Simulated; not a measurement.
# Ti4As4Te4, PBE: a self-consistent calculation at fixed positions

Program: an electronic-structure code (development build), plane waves with its own PAW datasets. The cell is strained, with displaced atoms. It was generated, and needn't be a real material.

## Input

Lengths are in Å, energies in eV and positions fractional. Keys for the starting density, mixing and convergence are left out.

```yaml
crystal:
  lattice:
    - [-0.067987, 5.3258, 0.00743]
    - [7.290332, -0.092556, -0.037778]
    - [1.822408, 2.630706, -6.503574]
  atoms:
    - { symbol: Ti, position: [0.162684, 0.272382, 0.769476] }
    - { symbol: Ti, position: [0.068302, 0.787035, 0.775944] }
    - { symbol: Ti, position: [0.835436, 0.169382, 0.260738] }
    - { symbol: Ti, position: [0.877762, 0.661446, 0.203163] }
    - { symbol: As, position: [0.267109, 0.00627, 0.950586] }
    - { symbol: As, position: [0.269629, 0.513198, 0.977106] }
    - { symbol: As, position: [0.793271, 0.987816, 0.041981] }
    - { symbol: As, position: [0.714917, 0.491593, 0.003214] }
    - { symbol: Te, position: [0.274992, 0.115009, 0.426479] }
    - { symbol: Te, position: [0.289738, 0.627843, 0.466279] }
    - { symbol: Te, position: [0.778067, 0.353983, 0.518623] }
    - { symbol: Te, position: [0.684723, 0.841648, 0.583926] }
kpoints:
  mp_grid: { grid: [4, 3, 3], shift: [0.5, 0.5, 0.0] }
magnetization:
  spin_polarized: false
scf:
  occupations: { method: fermi_dirac }
  lower_state_search: "off"
hamiltonian:
  pseudopotentials: { kind: paw }
  xc: pbe
basis:
  ecutwfc: 420
```

## Result

- Free energy: -57347.7765 eV per cell, -4778.9814 eV per atom (its zero depends on the PAW datasets)
- Energy extrapolated to zero smearing: -57347.7043 eV per cell
- Valence electrons: 172
- k-points at the start of the run: 18
- Spin: not polarised

Electrons near each atom are the smooth valence density's integral over a sphere (radii in Å: Ti 1.40, As 1.40, Te 1.40). The spheres may overlap, only waves up to 11 Å⁻¹ are summed, and the values aren't ionic charges.

| Atom | Electrons |
|---|---|
| Ti 1 | 11.01 |
| Ti 2 | 11.04 |
| Ti 3 | 11.09 |
| Ti 4 | 11.05 |
| As 5 | 14.31 |
| As 6 | 14.15 |
| As 7 | 14.40 |
| As 8 | 14.18 |
| Te 9 | 14.19 |
| Te 10 | 14.17 |
| Te 11 | 14.26 |
| Te 12 | 14.16 |

Long-wave Fourier components of the smooth valence density, as its integral over the cell times exp(-iG·r), in electrons:

| h k l | d, Å | Re | Im |
|---|---|---|---|
| 0 1 0 | 6.999 | 0.42 | 1.93 |
| 0 0 1 | 6.498 | 6.22 | 2.03 |
| 0 1 1 | 5.606 | -7.18 | 4.04 |
| 1 0 0 | 4.931 | 15.5 | 1.45 |
| 1 0 1 | 4.923 | 28.9 | 0.12 |
| 1 -1 0 | 4.298 | 4.44 | -0.23 |
| 0 1 -1 | 4.212 | 5.05 | 3.12 |
| 1 1 1 | 4.195 | 4.18 | 2.26 |
| 1 -1 1 | 3.876 | 12.3 | -1.10 |
| 1 1 0 | 3.808 | 1.26 | -2.66 |
| 0 2 1 | 3.518 | 13.7 | -7.84 |
| 0 2 0 | 3.499 | 14.6 | -9.43 |
| 1 0 -1 | 3.365 | -10.4 | 0.24 |
| 1 0 2 | 3.356 | 17.4 | -2.71 |

This state isn't known to be the ground state.
